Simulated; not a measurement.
# F3Mo, r2SCAN with spin-orbit coupling: a self-consistent calculation at fixed positions

Program: an electronic-structure code (development build), plane waves with its own PAW datasets. The cell matches entry 2311072 of the Crystallography Open Database, at 0.975 times its volume per atom.

## Input

Lengths are in Å, energies in eV and positions fractional. Keys for the starting density, mixing and convergence are left out.

```yaml
crystal:
  lattice:
    - [3.865143, 0.0, 0.0]
    - [0.0, 3.865143, 0.0]
    - [0.0, 0.0, 3.865143]
  atoms:
    - { symbol: F, position: [0.5, 0.0, 0.0] }
    - { symbol: F, position: [0.0, 0.5, 0.0] }
    - { symbol: F, position: [0.0, 0.0, 0.5] }
    - { symbol: Mo, position: [0.0, 0.0, 0.0], spin: 2, spin_axis: [1.0, 0.0, 0.0] }
kpoints:
  mp_grid: { grid: [5, 5, 5], shift: [0.0, 0.0, 0.0] }
magnetization:
  noncollinear: true
  spin_orbit: true
scf:
  occupations: { method: fermi_dirac, width: 0.0118 }
hamiltonian:
  pseudopotentials: { kind: paw_fr }
  xc: r2scan
basis:
  ecutwfc: 500
```

## Result

- Free energy: -7391.5836 eV per cell, -1847.8959 eV per atom (its zero depends on the PAW datasets)
- Energy extrapolated to zero smearing: -7391.5836 eV per cell
- Valence electrons: 35
- k-points at the start of the run: 18
- Spin: spinor wavefunctions
- Total spin moment of the cell: about (3.0, 0.0, 0.0) μB

Electrons near each atom are the smooth valence density's integral over a sphere (radii in Å: F 0.96, Mo 1.40). The spheres may overlap, only waves up to 11 Å⁻¹ are summed, and the values aren't ionic charges. The spin moments are the program's own, under a smooth weight round each atom that overlaps its neighbours', so an atom can show some of a neighbour's spin and they needn't add up to the total.

| Atom | Electrons | Spin moment (x, y, z), μB |
|---|---|---|
| F 1 | 6.88 | 0.45, 0.00, 0.00 |
| F 2 | 6.88 | 0.45, 0.00, 0.00 |
| F 3 | 6.88 | 0.45, 0.00, 0.00 |
| Mo 4 | 13.53 | 2.06, 0.00, 0.00 |

Long-wave Fourier components of the smooth valence density, as the integral over the cell of the density times exp(-iG·r), in electrons:

| h k l | d, Å | Re | Im |
|---|---|---|---|
| 0 0 1 | 3.865 | 15.5 | 0.00 |
| 0 1 0 | 3.865 | 15.5 | 0.00 |
| 1 0 0 | 3.865 | 15.5 | 0.00 |
| 0 1 1 | 2.733 | 1.75 | 0.00 |
| 0 1 -1 | 2.733 | 1.75 | 0.00 |
| 1 0 1 | 2.733 | 1.75 | 0.00 |
| 1 0 -1 | 2.733 | 1.75 | 0.00 |
| 1 1 0 | 2.733 | 1.75 | 0.00 |
| 1 -1 0 | 2.733 | 1.75 | 0.00 |
| 1 1 1 | 2.232 | -8.02 | 0.00 |
| 1 1 -1 | 2.232 | -8.02 | 0.00 |
| 1 -1 1 | 2.232 | -8.02 | 0.00 |
| 1 -1 -1 | 2.232 | -8.02 | 0.00 |
| 0 0 2 | 1.933 | 15.8 | 0.00 |

This state isn't known to be the ground state.
